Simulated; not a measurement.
# BeSe, a composed functional: a self-consistent calculation at fixed positions

Program: an electronic-structure code (development build), plane waves with its own PAW datasets. The cell matches entry 9008837 of the Crystallography Open Database, at 1.001 times its volume per atom.

## Input

Lengths are in Å, energies in eV and positions fractional. Keys for the starting density, mixing and convergence are left out.

```yaml
crystal:
  lattice:
    - [0.0, 2.535964, 2.535964]
    - [2.535964, 0.0, 2.535964]
    - [2.535964, 2.535964, 0.0]
  atoms:
    - { symbol: Be, position: [0.0, 0.0, 0.0] }
    - { symbol: Se, position: [0.25, 0.25, 0.25] }
kpoints:
  mp_grid: { grid: [6, 6, 6], shift: [0.0, 0.0, 0.0] }
magnetization:
  spin_polarized: false
scf:
  occupations: { method: fermi_dirac }
  lower_state_search: "off"
hamiltonian:
  pseudopotentials: { kind: paw }
  xc: { exchange: r2scan, correlation: pbe }
basis:
  ecutwfc: 500
```

## Result

- Free energy: -5573.0593 eV per cell, -2786.5296 eV per atom (its zero depends on the PAW datasets)
- Energy extrapolated to zero smearing: -5573.0593 eV per cell
- Valence electrons: 18
- k-points at the start of the run: 16
- Spin: not polarised

Electrons near each atom are the smooth valence density's integral over a sphere (radii in Å: Be 1.31, Se 1.40). The spheres may overlap, only waves up to 11 Å⁻¹ are summed, and the values aren't ionic charges.

| Atom | Electrons |
|---|---|
| Be 1 | 2.25 |
| Se 2 | 15.38 |

Long-wave Fourier components of the smooth valence density, as its integral over the cell times exp(-iG·r), in electrons:

| h k l | d, Å | Re | Im |
|---|---|---|---|
| 0 0 1 | 2.928 | 0.52 | -10.8 |
| 0 1 0 | 2.928 | 0.52 | -10.8 |
| 1 0 0 | 2.928 | 0.52 | -10.8 |
| 1 1 1 | 2.928 | 0.52 | 10.8 |
| 0 1 1 | 2.536 | -9.38 | 0.00 |
| 1 0 1 | 2.536 | -9.38 | 0.00 |
| 1 1 0 | 2.536 | -9.38 | 0.00 |
| 0 1 -1 | 1.793 | 6.88 | 0.00 |
| 1 0 -1 | 1.793 | 6.88 | 0.00 |
| 1 1 2 | 1.793 | 6.88 | 0.00 |
| 1 -1 0 | 1.793 | 6.88 | 0.00 |
| 1 2 1 | 1.793 | 6.88 | 0.00 |
| 2 1 1 | 1.793 | 6.88 | 0.00 |
| 0 1 2 | 1.529 | -0.12 | 5.67 |

This state isn't known to be the ground state.
